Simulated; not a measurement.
# Au3Pd, PBE: a self-consistent calculation at fixed positions

Program: an electronic-structure code (development build), plane waves with its own PAW datasets. The cell is a known structure type with other elements put in, at an estimated volume. It was generated, and needn't be a real material.

## Input

Lengths are in Å, energies in eV and positions fractional. Keys for the starting density, mixing and convergence are left out.

```yaml
crystal:
  lattice:
    - [3.852109, 0.0, 0.0]
    - [0.0, 3.852109, 0.0]
    - [0.0, 0.0, 3.852109]
  atoms:
    - { symbol: Au, position: [0.0, 0.5, 0.5] }
    - { symbol: Au, position: [0.5, 0.0, 0.5] }
    - { symbol: Au, position: [0.5, 0.5, 0.0] }
    - { symbol: Pd, position: [0.0, 0.0, 0.0] }
kpoints:
  mp_grid: { grid: [5, 5, 5], shift: [0.0, 0.0, 0.0] }
magnetization:
  spin_polarized: false
scf:
  occupations: { method: fermi_dirac }
  lower_state_search: "off"
hamiltonian:
  pseudopotentials: { kind: paw }
  xc: pbe
basis:
  ecutwfc: 420
```

## Result

- Free energy: -46419.8218 eV per cell, -11604.9554 eV per atom (its zero depends on the PAW datasets)
- Energy extrapolated to zero smearing: -46419.8135 eV per cell
- Valence electrons: 75
- k-points at the start of the run: 10
- Spin: not polarised

Electrons near each atom are the smooth valence density's integral over a sphere (radii in Å: Au 1.40, Pd 1.40). The spheres may overlap, only waves up to 11 Å⁻¹ are summed, and the values aren't ionic charges.

| Atom | Electrons |
|---|---|
| Au 1 | 18.21 |
| Au 2 | 18.21 |
| Au 3 | 18.21 |
| Pd 4 | 17.65 |

Long-wave Fourier components of the smooth valence density, as its integral over the cell times exp(-iG·r), in electrons:

| h k l | d, Å | Re | Im |
|---|---|---|---|
| 0 0 1 | 3.852 | -0.27 | 0.00 |
| 0 1 0 | 3.852 | -0.27 | 0.00 |
| 1 0 0 | 3.852 | -0.27 | 0.00 |
| 0 1 1 | 2.724 | 0.07 | 0.00 |
| 0 1 -1 | 2.724 | 0.07 | 0.00 |
| 1 0 1 | 2.724 | 0.07 | 0.00 |
| 1 0 -1 | 2.724 | 0.07 | 0.00 |
| 1 1 0 | 2.724 | 0.07 | 0.00 |
| 1 -1 0 | 2.724 | 0.07 | 0.00 |
| 1 1 1 | 2.224 | 33.5 | 0.00 |
| 1 1 -1 | 2.224 | 33.5 | 0.00 |
| 1 -1 1 | 2.224 | 33.5 | 0.00 |
| 1 -1 -1 | 2.224 | 33.5 | 0.00 |
| 0 0 2 | 1.926 | 26.8 | 0.00 |

This state isn't known to be the ground state.
